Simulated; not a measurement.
# BiPb2, r2SCAN: a self-consistent calculation at fixed positions

Program: an electronic-structure code (development build), plane waves with its own PAW datasets. The cell is a known structure type with other elements put in, at an estimated volume. It was generated, and needn't be a real material.

## Input

Lengths are in Å, energies in eV and positions fractional. Keys for the starting density, mixing and convergence are left out.

```yaml
crystal:
  lattice:
    - [0.0, 4.303182, 0.0]
    - [4.303182, 0.0, 0.0]
    - [2.151591, 2.151591, -4.932738]
  atoms:
    - { symbol: Bi, position: [0.0, 0.0, 0.0] }
    - { symbol: Pb, position: [0.333, 0.333, 0.334] }
    - { symbol: Pb, position: [0.667, 0.667, 0.666] }
kpoints:
  mp_grid: { grid: [5, 5, 4], shift: [0.0, 0.0, 0.0] }
magnetization:
  spin_polarized: false
scf:
  occupations: { method: methfessel_paxton, width: 0.2617 }
  lower_state_search: "off"
hamiltonian:
  pseudopotentials: { kind: paw }
  xc: r2scan
basis:
  ecutwfc: 500
```

## Result

- Free energy: -36252.5641 eV per cell, -12084.1880 eV per atom (its zero depends on the PAW datasets)
- Energy extrapolated to zero smearing: -36252.5650 eV per cell
- Valence electrons: 43
- k-points at the start of the run: 33
- Spin: not polarised

Electrons near each atom are the smooth valence density's integral over a sphere (radii in Å: Bi 1.40, Pb 1.40). The spheres may overlap, only waves up to 11 Å⁻¹ are summed, and the values aren't ionic charges.

| Atom | Electrons |
|---|---|
| Bi 1 | 12.80 |
| Pb 2 | 11.98 |
| Pb 3 | 11.98 |

Long-wave Fourier components of the smooth valence density, as its integral over the cell times exp(-iG·r), in electrons:

| h k l | d, Å | Re | Im |
|---|---|---|---|
| 0 0 1 | 4.933 | 0.69 | 0.00 |
| 0 1 0 | 3.944 | 0.66 | 0.00 |
| 0 1 1 | 3.944 | 0.66 | 0.00 |
| 1 0 0 | 3.944 | 0.66 | 0.00 |
| 1 0 1 | 3.944 | 0.66 | 0.00 |
| 1 1 1 | 3.043 | 23.1 | 0.00 |
| 1 -1 0 | 3.043 | 23.2 | 0.00 |
| 0 1 2 | 2.613 | 19.4 | 0.00 |
| 0 1 -1 | 2.613 | 19.4 | 0.00 |
| 1 0 2 | 2.613 | 19.4 | 0.00 |
| 1 0 -1 | 2.613 | 19.4 | 0.00 |
| 1 1 0 | 2.590 | 0.23 | 0.00 |
| 1 1 2 | 2.590 | 0.22 | 0.00 |
| 1 -1 1 | 2.590 | 0.21 | 0.00 |

This state isn't known to be the ground state.
